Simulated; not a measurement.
# Be6Sb2, a composed functional: a self-consistent calculation at fixed positions

Program: an electronic-structure code (development build), plane waves with its own PAW datasets. The cell is a known structure type with other elements put in, at an estimated volume. It was generated, and needn't be a real material.

## Input

Lengths are in Å, energies in eV and positions fractional. Keys for the starting density, mixing and convergence are left out.

```yaml
crystal:
  lattice:
    - [2.727454, 4.713691, 0.0]
    - [2.727454, -4.713691, 0.0]
    - [1.820091, 0.0, -4.821826]
  atoms:
    - { symbol: Be, position: [0.224, 0.224, 0.798] }
    - { symbol: Be, position: [0.776, 0.776, 0.202] }
    - { symbol: Be, position: [0.962, 0.6, 0.736] }
    - { symbol: Be, position: [0.4, 0.038, 0.264] }
    - { symbol: Be, position: [0.038, 0.4, 0.264] }
    - { symbol: Be, position: [0.6, 0.962, 0.736] }
    - { symbol: Sb, position: [0.175, 0.825, 0.0] }
    - { symbol: Sb, position: [0.825, 0.175, 0.0] }
kpoints:
  mp_grid: { grid: [4, 4, 4], shift: [0.5, 0.5, 0.5] }
magnetization:
  spin_polarized: false
scf:
  occupations: { method: gaussian, width: 0.1946 }
  lower_state_search: "off"
hamiltonian:
  pseudopotentials: { kind: paw }
  xc: { exchange: rpw86, correlation: none }
basis:
  ecutwfc: 420
```

## Result

- Free energy: -13448.3201 eV per cell, -1681.0400 eV per atom (its zero depends on the PAW datasets)
- Energy extrapolated to zero smearing: -13448.2844 eV per cell
- Valence electrons: 42
- k-points at the start of the run: 20
- Spin: not polarised

Electrons near each atom are the smooth valence density's integral over a sphere (radii in Å: Be 1.31, Sb 1.40). The spheres may overlap, only waves up to 11 Å⁻¹ are summed, and the values aren't ionic charges.

| Atom | Electrons |
|---|---|
| Be 1 | 2.17 |
| Be 2 | 2.17 |
| Be 3 | 2.15 |
| Be 4 | 2.15 |
| Be 5 | 2.15 |
| Be 6 | 2.15 |
| Sb 7 | 14.16 |
| Sb 8 | 14.16 |

Long-wave Fourier components of the smooth valence density, as its integral over the cell times exp(-iG·r), in electrons:

| h k l | d, Å | Re | Im |
|---|---|---|---|
| 0 0 1 | 4.822 | 24.1 | 0.00 |
| 1 -1 0 | 4.714 | -14.6 | 0.00 |
| 0 1 0 | 4.488 | 11.2 | 0.00 |
| 1 0 0 | 4.488 | 11.2 | 0.00 |
| 0 1 1 | 3.954 | 10.1 | 0.00 |
| 1 0 1 | 3.954 | 10.1 | 0.00 |
| 1 -1 1 | 3.371 | -10.9 | 0.00 |
| 1 -1 -1 | 3.371 | -10.9 | 0.00 |
| 0 1 -1 | 2.870 | 7.88 | 0.00 |
| 1 0 -1 | 2.870 | 7.88 | 0.00 |
| 1 1 1 | 2.680 | 15.7 | 0.00 |
| 1 -2 0 | 2.676 | -16.2 | 0.00 |
| 2 -1 0 | 2.676 | -16.2 | 0.00 |
| 1 1 0 | 2.552 | 13.8 | 0.00 |

This state isn't known to be the ground state.
